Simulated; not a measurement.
# B2I6, a composed functional: a self-consistent calculation at fixed positions

Program: an electronic-structure code (development build), plane waves with its own PAW datasets. The cell is disordered. It was generated, and needn't be a real material.

## Input

Lengths are in Å, energies in eV and positions fractional. Keys for the starting density, mixing and convergence are left out.

```yaml
crystal:
  lattice:
    - [6.237397, -0.588584, 0.532352]
    - [0.149847, 6.94284, 0.262456]
    - [0.257778, 1.111957, 7.770441]
  atoms:
    - { symbol: B, position: [0.047122, 0.585464, 0.313679] }
    - { symbol: B, position: [0.156074, 0.362248, 0.594769] }
    - { symbol: I, position: [0.124629, 0.035578, 0.358315] }
    - { symbol: I, position: [0.969705, 0.067445, 0.929548] }
    - { symbol: I, position: [0.050644, 0.581929, 0.915727] }
    - { symbol: I, position: [0.549947, 0.379225, 0.813639] }
    - { symbol: I, position: [0.533232, 0.716516, 0.137675] }
    - { symbol: I, position: [0.506392, 0.907236, 0.669597] }
kpoints:
  mp_grid: { grid: [3, 3, 3], shift: [0.0, 0.0, 0.0] }
magnetization:
  spin_polarized: false
scf:
  occupations: { method: cold, width: 0.0366 }
  lower_state_search: "off"
hamiltonian:
  pseudopotentials: { kind: paw }
  xc:
    exchange: { pbe: { weight: 1.0, kappa: 0.515, mu: 0.2532 } }
    correlation: pbe
basis:
  ecutwfc: 420
```

## Result

- Free energy: -45488.5234 eV per cell, -5686.0654 eV per atom (its zero depends on the PAW datasets)
- Energy extrapolated to zero smearing: -45488.5223 eV per cell
- Valence electrons: 108
- k-points at the start of the run: 14
- Spin: not polarised

Electrons near each atom are the smooth valence density's integral over a sphere (radii in Å: B 1.15, I 1.40). The spheres may overlap, only waves up to 11 Å⁻¹ are summed, and the values aren't ionic charges.

| Atom | Electrons |
|---|---|
| B 1 | 1.82 |
| B 2 | 1.85 |
| I 3 | 14.90 |
| I 4 | 14.88 |
| I 5 | 14.88 |
| I 6 | 14.87 |
| I 7 | 14.92 |
| I 8 | 14.88 |

Long-wave Fourier components of the smooth valence density, as its integral over the cell times exp(-iG·r), in electrons:

| h k l | d, Å | Re | Im |
|---|---|---|---|
| 0 0 1 | 7.673 | 23.0 | 17.4 |
| 0 1 0 | 6.809 | 10.2 | 9.97 |
| 1 0 0 | 6.229 | -0.89 | -6.62 |
| 0 1 1 | 5.647 | -6.33 | -2.32 |
| 1 0 1 | 5.141 | 0.08 | -0.56 |
| 1 -1 0 | 4.815 | 8.88 | 7.79 |
| 0 1 -1 | 4.675 | -26.9 | 11.7 |
| 1 0 -1 | 4.580 | 16.1 | 18.8 |
| 1 1 0 | 4.404 | 8.39 | -17.0 |
| 1 1 1 | 4.210 | -8.60 | 5.38 |
| 1 -1 -1 | 4.158 | -1.39 | 22.7 |
| 1 -1 1 | 4.003 | 6.79 | -8.47 |
| 0 0 2 | 3.836 | -6.21 | 17.7 |
| 0 1 2 | 3.649 | 23.1 | -1.61 |

This state isn't known to be the ground state.
